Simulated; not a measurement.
# WC, BLYP: a self-consistent calculation at fixed positions

Program: an electronic-structure code (development build), plane waves with its own PAW datasets. The cell matches entry 2100648 of the Crystallography Open Database, at 1.012 times its volume per atom.

## Input

Lengths are in Å, energies in eV and positions fractional. Keys for the starting density, mixing and convergence are left out.

```yaml
crystal:
  lattice:
    - [2.9019553, 0.0, 0.0]
    - [-1.45097765, 2.51316358, 0.0]
    - [0.0, 0.0, 2.83287069]
  atoms:
    - { symbol: W, position: [0.0, 0.0, 0.0] }
    - { symbol: C, position: [0.6667, 0.3333, 0.5] }
kpoints:
  mp_grid: { grid: [7, 7, 6], shift: [0.0, 0.0, 0.5] }
magnetization:
  spin_polarized: false
scf:
  occupations: { method: cold, width: 0.014 }
  lower_state_search: "off"
hamiltonian:
  pseudopotentials: { kind: paw }
  xc: blyp
basis:
  ecutwfc: 420
```

## Result

- Free energy: -10660.7538 eV per cell, -5330.3769 eV per atom (its zero depends on the PAW datasets)
- Energy extrapolated to zero smearing: -10660.7538 eV per cell
- Valence electrons: 18
- k-points at the start of the run: 48
- Spin: not polarised

Electrons near each atom are the smooth valence density's integral over a sphere (radii in Å: W 1.40, C 1.06). The spheres may overlap, only waves up to 11 Å⁻¹ are summed, and the values aren't ionic charges.

| Atom | Electrons |
|---|---|
| W 1 | 13.01 |
| C 2 | 4.14 |

Long-wave Fourier components of the smooth valence density, as its integral over the cell times exp(-iG·r), in electrons:

| h k l | d, Å | Re | Im |
|---|---|---|---|
| 0 0 1 | 2.833 | 4.59 | 0.00 |
| 1 -1 0 | 2.513 | 4.84 | -1.65 |
| 1 0 0 | 2.513 | 4.85 | 1.65 |
| 0 1 0 | 2.513 | 4.85 | -1.65 |
| 1 -1 1 | 1.880 | 3.93 | 0.96 |
| 1 -1 -1 | 1.880 | 3.93 | 0.96 |
| 0 1 1 | 1.880 | 3.93 | 0.96 |
| 0 1 -1 | 1.880 | 3.93 | 0.96 |
| 1 0 1 | 1.880 | 3.93 | -0.96 |
| 1 0 -1 | 1.880 | 3.93 | -0.96 |
| 1 -2 0 | 1.451 | 2.06 | 0.00 |
| 2 -1 0 | 1.451 | 2.06 | 0.00 |
| 1 1 0 | 1.451 | 2.06 | 0.00 |
| 0 0 2 | 1.416 | 1.86 | 0.00 |

This state isn't known to be the ground state.
